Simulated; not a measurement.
# Zr2SeGe2, revPBE: a self-consistent calculation at fixed positions

Program: an electronic-structure code (development build), plane waves with its own PAW datasets. The cell is a crystal's, with a point defect. It was generated, and needn't be a real material.

## Input

Lengths are in Å, energies in eV and positions fractional. Keys for the starting density, mixing and convergence are left out.

```yaml
crystal:
  lattice:
    - [3.595235, -0.052789, 0.039409]
    - [-0.052789, 3.635234, -0.006583]
    - [0.087952, -0.014691, 7.965844]
  atoms:
    - { symbol: Zr, position: [0.003042, 0.487772, 0.261539] }
    - { symbol: Zr, position: [0.513545, 0.952485, 0.721078] }
    - { symbol: Se, position: [0.023588, 0.537817, 0.60871] }
    - { symbol: Ge, position: [0.970835, 0.977418, 0.004593] }
    - { symbol: Ge, position: [0.518037, 0.474862, 0.997272] }
kpoints:
  mp_grid: { grid: [5, 5, 3], shift: [0.5, 0.0, 0.0] }
magnetization:
  spin_polarized: false
scf:
  occupations: { method: fermi_dirac }
  lower_state_search: "off"
hamiltonian:
  pseudopotentials: { kind: paw }
  xc: revpbe
basis:
  ecutwfc: 420
```

## Result

- Free energy: -22451.1905 eV per cell, -4490.2381 eV per atom (its zero depends on the PAW datasets)
- Energy extrapolated to zero smearing: -22451.1588 eV per cell
- Valence electrons: 68
- k-points at the start of the run: 38
- Spin: not polarised

Electrons near each atom are the smooth valence density's integral over a sphere (radii in Å: Zr 1.40, Se 1.40, Ge 1.40). The spheres may overlap, only waves up to 11 Å⁻¹ are summed, and the values aren't ionic charges.

| Atom | Electrons |
|---|---|
| Zr 1 | 9.97 |
| Zr 2 | 10.16 |
| Se 3 | 15.36 |
| Ge 4 | 13.35 |
| Ge 5 | 13.34 |

Long-wave Fourier components of the smooth valence density, as its integral over the cell times exp(-iG·r), in electrons:

| h k l | d, Å | Re | Im |
|---|---|---|---|
| 0 0 1 | 7.964 | 12.0 | 9.16 |
| 0 0 2 | 3.982 | 9.79 | -14.3 |
| 0 1 0 | 3.634 | -12.0 | 4.32 |
| 1 0 0 | 3.593 | 11.8 | 1.84 |
| 0 1 -1 | 3.310 | 12.1 | -7.73 |
| 1 0 1 | 3.303 | -7.79 | -1.92 |
| 0 1 1 | 3.302 | 3.96 | 2.47 |
| 1 0 -1 | 3.249 | -8.60 | 10.2 |
| 1 0 2 | 2.697 | 0.48 | -6.15 |
| 0 1 -2 | 2.689 | -4.68 | -7.16 |
| 0 1 2 | 2.680 | 1.50 | 5.75 |
| 0 0 3 | 2.655 | 25.9 | 9.09 |
| 1 0 -2 | 2.639 | 2.93 | 10.1 |
| 1 -1 0 | 2.593 | -1.87 | -0.55 |

This state isn't known to be the ground state.
